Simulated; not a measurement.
# HoO4H8, r2SCAN: a self-consistent calculation at fixed positions

Program: an electronic-structure code (development build), plane waves with its own PAW datasets. The system is an isolated atom, molecule or cluster in a periodic box.

## Input

Lengths are in Å, energies in eV and positions fractional. Keys for the starting density, mixing and convergence are left out.

```yaml
crystal:
  lattice:
    - [12.895339, 0.0, 0.0]
    - [0.0, 12.895339, 0.0]
    - [0.0, 0.0, 12.895339]
  atoms:
    - { symbol: Ho, position: [0.5, 0.5, 0.5] }
    - { symbol: O, position: [0.615279628, 0.615279628, 0.615279628] }
    - { symbol: H, position: [0.616769871, 0.616769871, 0.690471076] }
    - { symbol: H, position: [0.665904008, 0.665904008, 0.592202803] }
    - { symbol: O, position: [0.615279628, 0.384720372, 0.384720372] }
    - { symbol: H, position: [0.665904008, 0.334095992, 0.407797197] }
    - { symbol: H, position: [0.616769871, 0.383230129, 0.309528924] }
    - { symbol: O, position: [0.384720372, 0.615279628, 0.384720372] }
    - { symbol: H, position: [0.334095992, 0.665904008, 0.407797197] }
    - { symbol: H, position: [0.383230129, 0.616769871, 0.309528924] }
    - { symbol: O, position: [0.384720372, 0.384720372, 0.615279628] }
    - { symbol: H, position: [0.383230129, 0.383230129, 0.690471076] }
    - { symbol: H, position: [0.334095992, 0.334095992, 0.592202803] }
kpoints:
  mp_grid: { grid: [1, 1, 1], shift: [0.0, 0.0, 0.0] }
magnetization:
  spin_polarized: false
scf:
  occupations: { method: gaussian, width: 0.0656 }
hamiltonian:
  pseudopotentials: { kind: paw }
  xc: r2scan
basis:
  ecutwfc: 500
```

## Result

- Free energy: -13728.2426 eV per cell, -1056.0187 eV per atom (its zero depends on the PAW datasets)
- Energy extrapolated to zero smearing: -13728.1873 eV per cell
- Valence electrons: 53
- k-points at the start of the run: 1 (the crystal's symmetry wasn't imposed)
- Spin: not polarised

Electrons near each atom are the smooth valence density's integral over a sphere (radii in Å: Ho 1.40, O 0.95, H 0.66). The spheres may overlap, only waves up to 11 Å⁻¹ are summed, and the values aren't ionic charges.

| Atom | Electrons |
|---|---|
| Ho 1 | 18.85 |
| O 2 | 6.00 |
| H 3 | 1.03 |
| H 4 | 1.03 |
| O 5 | 6.00 |
| H 6 | 1.03 |
| H 7 | 1.03 |
| O 8 | 6.00 |
| H 9 | 1.03 |
| H 10 | 1.03 |
| O 11 | 6.00 |
| H 12 | 1.03 |
| H 13 | 1.03 |

Long-wave Fourier components of the smooth valence density, as its integral over the cell times exp(-iG·r), in electrons:

| h k l | d, Å | Re | Im |
|---|---|---|---|
| 0 0 1 | 12.895 | -42.6 | 0.00 |
| 0 1 0 | 12.895 | -42.8 | 0.00 |
| 1 0 0 | 12.895 | -42.8 | 0.00 |
| 0 1 1 | 9.118 | 35.3 | 0.00 |
| 0 1 -1 | 9.118 | 35.3 | 0.00 |
| 1 0 1 | 9.118 | 35.3 | 0.00 |
| 1 0 -1 | 9.118 | 35.3 | 0.00 |
| 1 1 0 | 9.118 | 35.7 | 0.00 |
| 1 -1 0 | 9.118 | 35.7 | 0.00 |
| 1 1 1 | 7.445 | -30.2 | -9.28 |
| 1 1 -1 | 7.445 | -30.2 | 9.28 |
| 1 -1 1 | 7.445 | -30.2 | 9.28 |
| 1 -1 -1 | 7.445 | -30.2 | -9.28 |
| 0 0 2 | 6.448 | 20.3 | 0.00 |

This state isn't known to be the ground state.
